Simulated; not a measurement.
# S10Co4Na10, a composed functional: a self-consistent calculation at fixed positions

Program: an electronic-structure code (development build), plane waves with its own PAW datasets. The cell is disordered. It was generated, and needn't be a real material.

## Input

Lengths are in Å, energies in eV and positions fractional. Keys for the starting density, mixing and convergence are left out.

```yaml
crystal:
  lattice:
    - [7.699187, -0.591859, 0.095401]
    - [0.010717, 9.208093, -1.167809]
    - [0.473728, -2.457106, 8.251689]
  atoms:
    - { symbol: S, position: [0.999619, 0.384848, 0.75634] }
    - { symbol: S, position: [0.211773, 0.164172, 0.025159] }
    - { symbol: S, position: [0.451253, 0.241929, 0.219875] }
    - { symbol: S, position: [0.355781, 0.839293, 0.599113] }
    - { symbol: S, position: [0.753699, 0.53613, 0.933741] }
    - { symbol: S, position: [0.857784, 0.263391, 0.975089] }
    - { symbol: S, position: [0.071073, 0.948277, 0.215697] }
    - { symbol: S, position: [0.287824, 0.418, 0.893402] }
    - { symbol: Co, position: [0.161914, 0.134698, 0.717551] }
    - { symbol: Co, position: [0.464352, 0.685309, 0.032923] }
    - { symbol: Co, position: [0.062004, 0.846535, 0.478641] }
    - { symbol: Co, position: [0.505428, 0.544264, 0.321425] }
    - { symbol: S, position: [0.878063, 0.906602, 0.765753] }
    - { symbol: S, position: [0.542838, 0.332871, 0.985653] }
    - { symbol: Na, position: [0.399289, 0.986932, 0.361227] }
    - { symbol: Na, position: [0.127606, 0.302648, 0.411331] }
    - { symbol: Na, position: [0.753318, 0.788875, 0.271907] }
    - { symbol: Na, position: [0.529415, 0.98219, 0.906931] }
    - { symbol: Na, position: [0.499925, 0.357976, 0.585622] }
    - { symbol: Na, position: [0.777189, 0.123695, 0.228063] }
    - { symbol: Na, position: [0.842622, 0.576328, 0.557502] }
    - { symbol: Na, position: [0.76131, 0.115063, 0.627412] }
    - { symbol: Na, position: [0.066878, 0.520877, 0.199359] }
    - { symbol: Na, position: [0.134532, 0.706165, 0.882328] }
kpoints:
  mp_grid: { grid: [3, 2, 3], shift: [0.5, 0.5, 0.0] }
magnetization:
  spin_polarized: false
scf:
  occupations: { method: fermi_dirac }
  lower_state_search: "off"
hamiltonian:
  pseudopotentials: { kind: paw }
  xc: { exchange: { slater: 0.63, rpw86: 0.37 }, correlation: lyp }
basis:
  ecutwfc: 420
```

## Result

- Free energy: -43790.7484 eV per cell, -1824.6145 eV per atom (its zero depends on the PAW datasets)
- Energy extrapolated to zero smearing: -43790.1431 eV per cell
- Valence electrons: 218
- k-points at the start of the run: 9
- Spin: not polarised

Electrons near each atom are the smooth valence density's integral over a sphere (radii in Å: S 1.32, Co 1.39, Na 1.40). The spheres may overlap, only waves up to 11 Å⁻¹ are summed, and the values aren't ionic charges.

| Atom | Electrons |
|---|---|
| S 1 | 5.17 |
| S 2 | 5.04 |
| S 3 | 5.19 |
| S 4 | 5.03 |
| S 5 | 5.09 |
| S 6 | 5.08 |
| S 7 | 5.07 |
| S 8 | 5.15 |
| Co 9 | 16.05 |
| Co 10 | 16.04 |
| Co 11 | 16.08 |
| Co 12 | 15.95 |
| S 13 | 5.05 |
| S 14 | 5.07 |
| Na 15 | 8.32 |
| Na 16 | 8.27 |
| Na 17 | 8.31 |
| Na 18 | 8.26 |
| Na 19 | 8.25 |
| Na 20 | 8.29 |
| Na 21 | 8.25 |
| Na 22 | 8.26 |
| Na 23 | 8.25 |
| Na 24 | 8.23 |

Long-wave Fourier components of the smooth valence density, as its integral over the cell times exp(-iG·r), in electrons:

| h k l | d, Å | Re | Im |
|---|---|---|---|
| 0 1 0 | 8.486 | 1.64 | 1.84 |
| 0 0 1 | 7.876 | -4.54 | -6.86 |
| 1 0 0 | 7.684 | -1.88 | -13.9 |
| 0 1 -1 | 7.439 | -29.2 | -13.2 |
| 1 -1 0 | 5.827 | 20.6 | -2.27 |
| 1 0 1 | 5.682 | -12.5 | 20.3 |
| 1 -1 1 | 5.630 | -6.69 | 20.3 |
| 1 1 0 | 5.573 | 14.3 | -8.67 |
| 1 0 -1 | 5.334 | -28.0 | -18.7 |
| 1 1 -1 | 5.099 | -10.3 | 0.06 |
| 0 1 1 | 4.883 | 4.14 | 14.5 |
| 0 2 -1 | 4.574 | -8.92 | -14.1 |
| 0 1 -2 | 4.284 | 1.54 | 24.4 |
| 0 2 0 | 4.243 | -0.42 | -11.9 |

This state isn't known to be the ground state.
